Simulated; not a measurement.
# Pd3S8P2, PBE: a self-consistent calculation at fixed positions

Program: an electronic-structure code (development build), plane waves with its own PAW datasets. The cell is strained, with displaced atoms. It was generated, and needn't be a real material.

## Input

Lengths are in Å, energies in eV and positions fractional. Keys for the starting density, mixing and convergence are left out.

```yaml
crystal:
  lattice:
    - [6.809044, 0.007368, 0.134111]
    - [-3.398141, 5.943716, -0.024085]
    - [0.142018, 0.052543, 7.295986]
  atoms:
    - { symbol: Pd, position: [0.490267, 0.98687, 0.988112] }
    - { symbol: Pd, position: [0.024725, 0.473386, 0.984454] }
    - { symbol: Pd, position: [0.498488, 0.534021, 0.996901] }
    - { symbol: S, position: [0.165457, 0.791327, 0.182194] }
    - { symbol: S, position: [0.18569, 0.358364, 0.173902] }
    - { symbol: S, position: [0.643958, 0.830974, 0.186596] }
    - { symbol: S, position: [0.849783, 0.185504, 0.803525] }
    - { symbol: S, position: [0.330947, 0.181491, 0.772736] }
    - { symbol: S, position: [0.827613, 0.668257, 0.818831] }
    - { symbol: P, position: [0.324691, 0.677531, 0.311937] }
    - { symbol: P, position: [0.685374, 0.368263, 0.714689] }
    - { symbol: S, position: [0.348775, 0.679421, 0.575238] }
    - { symbol: S, position: [0.664706, 0.34448, 0.419058] }
kpoints:
  mp_grid: { grid: [3, 3, 3], shift: [0.5, 0.5, 0.0] }
magnetization:
  spin_polarized: false
scf:
  occupations: { method: gaussian, width: 0.156 }
  lower_state_search: "off"
hamiltonian:
  pseudopotentials: { kind: paw }
  xc: pbe
basis:
  ecutwfc: 420
```

## Result

- Free energy: -29647.4936 eV per cell, -2280.5764 eV per atom (its zero depends on the PAW datasets)
- Energy extrapolated to zero smearing: -29647.4936 eV per cell
- Valence electrons: 112
- k-points at the start of the run: 14
- Spin: not polarised

Electrons near each atom are the smooth valence density's integral over a sphere (radii in Å: Pd 1.40, S 1.32, P 1.39). The spheres may overlap, only waves up to 11 Å⁻¹ are summed, and the values aren't ionic charges.

| Atom | Electrons |
|---|---|
| Pd 1 | 17.31 |
| Pd 2 | 17.64 |
| Pd 3 | 17.59 |
| S 4 | 5.70 |
| S 5 | 5.66 |
| S 6 | 5.56 |
| S 7 | 5.49 |
| S 8 | 5.26 |
| S 9 | 5.61 |
| P 10 | 5.94 |
| P 11 | 5.41 |
| S 12 | 5.45 |
| S 13 | 5.21 |

Long-wave Fourier components of the smooth valence density, as its integral over the cell times exp(-iG·r), in electrons:

| h k l | d, Å | Re | Im |
|---|---|---|---|
| 0 0 1 | 7.291 | 48.7 | 3.80 |
| 0 1 0 | 5.947 | -22.3 | 3.44 |
| 1 0 0 | 5.911 | -20.6 | -4.09 |
| 1 -1 0 | 5.902 | -20.1 | 9.75 |
| 1 0 1 | 4.687 | -16.4 | -1.78 |
| 1 -1 1 | 4.649 | -0.82 | 9.43 |
| 0 1 1 | 4.641 | -0.03 | 2.19 |
| 0 1 -1 | 4.576 | -19.1 | 2.42 |
| 1 -1 -1 | 4.529 | -17.0 | 8.98 |
| 1 0 -1 | 4.502 | -0.11 | -3.98 |
| 0 0 2 | 3.646 | 25.1 | 3.73 |
| 1 1 0 | 3.428 | -8.81 | -5.43 |
| 1 -2 0 | 3.423 | -8.50 | -6.99 |
| 2 -1 0 | 3.403 | -6.54 | 3.53 |

This state isn't known to be the ground state.
